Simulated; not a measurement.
# Cs2Pd2Tl3C3, r2SCAN: a self-consistent calculation at fixed positions

Program: an electronic-structure code (development build), plane waves with its own PAW datasets. The cell is a stack of two films. It was generated, and needn't be a real material.

## Input

Lengths are in Å, energies in eV and positions fractional. Keys for the starting density, mixing and convergence are left out.

```yaml
crystal:
  lattice:
    - [4.122679, 0.011267, 0.027968]
    - [-0.011267, -4.107523, 0.01362]
    - [0.144062, -0.070156, 21.213619]
  atoms:
    - { symbol: Cs, position: [0.180014, 0.828701, 0.059364] }
    - { symbol: Cs, position: [0.195627, 0.831326, 0.249542] }
    - { symbol: Pd, position: [0.66538, 0.348891, 0.148826] }
    - { symbol: Pd, position: [0.693177, 0.320138, 0.362595] }
    - { symbol: Tl, position: [0.429192, 0.180501, 0.480384] }
    - { symbol: Tl, position: [0.42388, 0.138626, 0.657079] }
    - { symbol: Tl, position: [0.414929, 0.143193, 0.843371] }
    - { symbol: C, position: [0.937308, 0.644158, 0.570169] }
    - { symbol: C, position: [0.954965, 0.691483, 0.753116] }
    - { symbol: C, position: [0.969148, 0.667207, 0.929356] }
kpoints:
  mp_grid: { grid: [5, 5, 1], shift: [0.0, 0.5, 0.5] }
magnetization:
  spin_polarized: false
scf:
  occupations: { method: methfessel_paxton, width: 0.0378 }
  lower_state_search: "off"
hamiltonian:
  pseudopotentials: { kind: paw }
  xc: r2scan
basis:
  ecutwfc: 500
```

## Result

- Free energy: -60450.9928 eV per cell, -6045.0993 eV per atom (its zero depends on the PAW datasets)
- Energy extrapolated to zero smearing: -60450.9921 eV per cell
- Valence electrons: 105
- k-points at the start of the run: 13
- Spin: not polarised

Electrons near each atom are the smooth valence density's integral over a sphere (radii in Å: Cs 1.40, Pd 1.40, Tl 1.40, C 1.06). The spheres may overlap, only waves up to 11 Å⁻¹ are summed, and the values aren't ionic charges.

| Atom | Electrons |
|---|---|
| Cs 1 | 6.69 |
| Cs 2 | 6.68 |
| Pd 3 | 17.14 |
| Pd 4 | 17.06 |
| Tl 5 | 11.12 |
| Tl 6 | 11.08 |
| Tl 7 | 11.07 |
| C 8 | 2.93 |
| C 9 | 2.91 |
| C 10 | 2.97 |

Long-wave Fourier components of the smooth valence density, as its integral over the cell times exp(-iG·r), in electrons:

| h k l | d, Å | Re | Im |
|---|---|---|---|
| 0 0 1 | 21.212 | -5.43 | -12.7 |
| 0 0 2 | 10.606 | -6.59 | -1.78 |
| 0 0 3 | 7.071 | -9.40 | -9.94 |
| 0 0 4 | 5.303 | -24.7 | 2.90 |
| 0 0 5 | 4.242 | -3.63 | 2.83 |
| 1 0 0 | 4.122 | -24.0 | 6.70 |
| 0 1 0 | 4.107 | 1.10 | -30.5 |
| 1 0 1 | 4.057 | 28.2 | -1.83 |
| 0 1 1 | 4.037 | -10.1 | 28.0 |
| 1 0 -1 | 4.036 | -9.93 | -2.66 |
| 0 1 -1 | 4.027 | 5.18 | -1.10 |
| 1 0 2 | 3.860 | -0.62 | -5.20 |
| 0 1 2 | 3.839 | 6.96 | 3.66 |
| 1 0 -2 | 3.825 | 4.23 | -3.55 |

This state isn't known to be the ground state.
